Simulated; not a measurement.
# Cd6P2Br6, r2SCAN: a self-consistent calculation at fixed positions

Program: an electronic-structure code (development build), plane waves with its own PAW datasets. The cell is a known structure type with other elements put in, at an estimated volume. It was generated, and needn't be a real material.

## Input

Lengths are in Å, energies in eV and positions fractional. Keys for the starting density, mixing and convergence are left out.

```yaml
crystal:
  lattice:
    - [3.895392, 6.747015, 0.0]
    - [-3.895392, 6.747015, 0.0]
    - [0.0, 0.0, 7.280449]
  atoms:
    - { symbol: Cd, position: [0.0, 0.0, 0.5] }
    - { symbol: Cd, position: [0.5, 0.5, 0.0] }
    - { symbol: Cd, position: [0.0, 0.5, 0.0] }
    - { symbol: Cd, position: [0.5, 0.0, 0.0] }
    - { symbol: Cd, position: [0.3333, 0.3334, 0.4935] }
    - { symbol: Cd, position: [0.6667, 0.6666, 0.5065] }
    - { symbol: P, position: [0.3333, 0.3334, 0.8403] }
    - { symbol: P, position: [0.6667, 0.6666, 0.1597] }
    - { symbol: Br, position: [0.1669, 0.1655, 0.3316] }
    - { symbol: Br, position: [0.6676, 0.1669, 0.3316] }
    - { symbol: Br, position: [0.1655, 0.6676, 0.3316] }
    - { symbol: Br, position: [0.8331, 0.8345, 0.6684] }
    - { symbol: Br, position: [0.3324, 0.8331, 0.6684] }
    - { symbol: Br, position: [0.8345, 0.3324, 0.6684] }
kpoints:
  mp_grid: { grid: [3, 3, 3], shift: [0.0, 0.0, 0.5] }
magnetization:
  spin_polarized: false
scf:
  occupations: { method: fermi_dirac, width: 0.0363 }
  lower_state_search: "off"
hamiltonian:
  pseudopotentials: { kind: paw }
  xc: r2scan
basis:
  ecutwfc: 500
```

## Result

- Free energy: -67892.8472 eV per cell, -4849.4891 eV per atom (its zero depends on the PAW datasets)
- Energy extrapolated to zero smearing: -67892.8472 eV per cell
- Valence electrons: 172
- k-points at the start of the run: 14
- Spin: not polarised

Electrons near each atom are the smooth valence density's integral over a sphere (radii in Å: Cd 1.40, P 1.39, Br 1.40). The spheres may overlap, only waves up to 11 Å⁻¹ are summed, and the values aren't ionic charges.

| Atom | Electrons |
|---|---|
| Cd 1 | 18.92 |
| Cd 2 | 18.67 |
| Cd 3 | 18.67 |
| Cd 4 | 18.66 |
| Cd 5 | 18.80 |
| Cd 6 | 18.80 |
| P 7 | 4.52 |
| P 8 | 4.52 |
| Br 9 | 6.22 |
| Br 10 | 6.22 |
| Br 11 | 6.22 |
| Br 12 | 6.22 |
| Br 13 | 6.22 |
| Br 14 | 6.22 |

Long-wave Fourier components of the smooth valence density, as its integral over the cell times exp(-iG·r), in electrons:

| h k l | d, Å | Re | Im |
|---|---|---|---|
| 0 0 1 | 7.280 | -13.1 | 0.00 |
| 0 1 0 | 6.747 | -16.4 | 0.00 |
| 1 0 0 | 6.747 | -16.4 | 0.00 |
| 1 1 0 | 6.747 | -16.4 | 0.00 |
| 0 1 1 | 4.949 | -24.9 | 0.00 |
| 0 1 -1 | 4.949 | -17.8 | 0.00 |
| 1 0 1 | 4.949 | -24.9 | 0.00 |
| 1 0 -1 | 4.949 | -17.8 | 0.00 |
| 1 1 1 | 4.949 | -17.8 | 0.00 |
| 1 1 -1 | 4.949 | -24.9 | 0.00 |
| 1 -1 0 | 3.895 | 28.0 | 0.00 |
| 1 2 0 | 3.895 | 28.0 | 0.00 |
| 2 1 0 | 3.895 | 28.0 | 0.00 |
| 0 0 2 | 3.640 | 75.6 | 0.00 |

This state isn't known to be the ground state.
